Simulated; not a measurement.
# LaAs, r2SCAN: a self-consistent calculation at fixed positions

Program: an electronic-structure code (development build), plane waves with its own PAW datasets. The cell is a known structure type with other elements put in, at an estimated volume. It was generated, and needn't be a real material.

## Input

Lengths are in Å, energies in eV and positions fractional. Keys for the starting density, mixing and convergence are left out.

```yaml
crystal:
  lattice:
    - [0.0, 3.000375, 3.000375]
    - [3.000375, 0.0, 3.000375]
    - [3.000375, 3.000375, 0.0]
  atoms:
    - { symbol: La, position: [0.0, 0.0, 0.0] }
    - { symbol: As, position: [0.5, 0.5, 0.5] }
kpoints:
  mp_grid: { grid: [5, 5, 5], shift: [0.0, 0.0, 0.0] }
magnetization:
  spin_polarized: false
scf:
  occupations: { method: gaussian, width: 0.0115 }
  lower_state_search: "off"
hamiltonian:
  pseudopotentials: { kind: paw }
  xc: r2scan
basis:
  ecutwfc: 500
```

## Result

- Free energy: -11132.7720 eV per cell, -5566.3860 eV per atom (its zero depends on the PAW datasets)
- Energy extrapolated to zero smearing: -11132.7718 eV per cell
- Valence electrons: 26
- k-points at the start of the run: 10
- Spin: not polarised

Electrons near each atom are the smooth valence density's integral over a sphere (radii in Å: La 1.40, As 1.40). The spheres may overlap, only waves up to 11 Å⁻¹ are summed, and the values aren't ionic charges.

| Atom | Electrons |
|---|---|
| La 1 | 8.22 |
| As 2 | 14.33 |

Long-wave Fourier components of the smooth valence density, as its integral over the cell times exp(-iG·r), in electrons:

| h k l | d, Å | Re | Im |
|---|---|---|---|
| 0 0 1 | 3.465 | -6.15 | 0.00 |
| 0 1 0 | 3.465 | -6.15 | 0.00 |
| 1 0 0 | 3.465 | -6.15 | 0.00 |
| 1 1 1 | 3.465 | -6.15 | 0.00 |
| 0 1 1 | 3.000 | 14.2 | 0.00 |
| 1 0 1 | 3.000 | 14.2 | 0.00 |
| 1 1 0 | 3.000 | 14.2 | 0.00 |
| 1 2 1 | 2.122 | 9.28 | 0.00 |
| 2 1 1 | 2.122 | 9.28 | 0.00 |
| 0 1 -1 | 2.122 | 9.28 | 0.00 |
| 1 0 -1 | 2.122 | 9.28 | 0.00 |
| 1 1 2 | 2.122 | 9.28 | 0.00 |
| 1 -1 0 | 2.122 | 9.28 | 0.00 |
| 0 1 2 | 1.809 | -5.42 | 0.00 |

This state isn't known to be the ground state.
